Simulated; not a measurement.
# MnIn2Te4, PBE with spin-orbit coupling: a self-consistent calculation at fixed positions

Program: an electronic-structure code (development build), plane waves with its own PAW datasets. The cell is a known structure type with other elements put in, at an estimated volume. It was generated, and needn't be a real material.

## Input

Lengths are in Å, energies in eV and positions fractional. Keys for the starting density, mixing and convergence are left out.

```yaml
crystal:
  lattice:
    - [0.0, 6.17704, 0.0]
    - [6.17704, 0.0, 0.0]
    - [3.08852, 3.08852, -6.17256]
  atoms:
    - { symbol: Mn, position: [0.0, 0.0, 0.0], spin: 4.5, spin_axis: [0.40845, 0.40845, -0.8163] }
    - { symbol: In, position: [0.5, 0.5, 0.0] }
    - { symbol: In, position: [0.75, 0.25, 0.5] }
    - { symbol: Te, position: [0.37, 0.39, 0.74] }
    - { symbol: Te, position: [0.61, 0.11, 0.26] }
    - { symbol: Te, position: [0.89, 0.87, 0.74] }
    - { symbol: Te, position: [0.13, 0.63, 0.26] }
kpoints:
  mp_grid: { grid: [3, 3, 3], shift: [0.0, 0.0, 0.0] }
magnetization:
  noncollinear: true
  spin_orbit: true
scf:
  occupations: { method: fermi_dirac }
hamiltonian:
  pseudopotentials: { kind: paw_fr }
  xc: pbe
basis:
  ecutwfc: 420
```

## Result

- Free energy: -43030.6436 eV per cell, -6147.2348 eV per atom (its zero depends on the PAW datasets)
- Energy extrapolated to zero smearing: -43030.6388 eV per cell
- Valence electrons: 105
- k-points at the start of the run: 27
- Spin: spinor wavefunctions
- Total spin moment of the cell: about (0.3, 0.3, -4.9) μB

Electrons near each atom are the smooth valence density's integral over a sphere (radii in Å: Mn 1.40, In 1.40, Te 1.40). The spheres may overlap, only waves up to 11 Å⁻¹ are summed, and the values aren't ionic charges. The spin moments are the program's own, under a smooth weight round each atom that overlaps its neighbours', so an atom can show some of a neighbour's spin and they needn't add up to the total.

| Atom | Electrons | Spin moment (x, y, z), μB |
|---|---|---|
| Mn 1 | 14.02 | 0.22, 0.22, -3.89 |
| In 2 | 11.59 | 0.00, 0.00, -0.03 |
| In 3 | 11.59 | 0.00, 0.00, -0.03 |
| Te 4 | 14.21 | 0.00, 0.00, -0.04 |
| Te 5 | 14.21 | 0.00, 0.00, -0.04 |
| Te 6 | 14.21 | 0.00, 0.00, -0.04 |
| Te 7 | 14.21 | 0.00, 0.00, -0.04 |

Long-wave Fourier components of the smooth valence density, as the integral over the cell of the density times exp(-iG·r), in electrons:

| h k l | d, Å | Re | Im |
|---|---|---|---|
| 0 0 1 | 6.173 | 9.96 | 0.00 |
| 0 1 0 | 5.524 | 2.45 | -8.20 |
| 0 1 1 | 5.524 | 2.45 | 8.20 |
| 1 0 0 | 5.524 | 2.45 | 8.20 |
| 1 0 1 | 5.524 | 2.45 | -8.20 |
| 1 1 1 | 4.368 | 12.0 | 0.00 |
| 1 -1 0 | 4.368 | 12.0 | 0.00 |
| 1 1 0 | 3.566 | 28.6 | 42.9 |
| 1 1 2 | 3.566 | 28.6 | -42.9 |
| 1 -1 1 | 3.566 | 28.6 | 42.9 |
| 1 -1 -1 | 3.566 | 28.6 | -42.9 |
| 0 1 2 | 3.425 | 2.77 | -9.89 |
| 0 1 -1 | 3.425 | 2.77 | 9.89 |
| 1 0 2 | 3.425 | 2.77 | 9.89 |

This state isn't known to be the ground state.
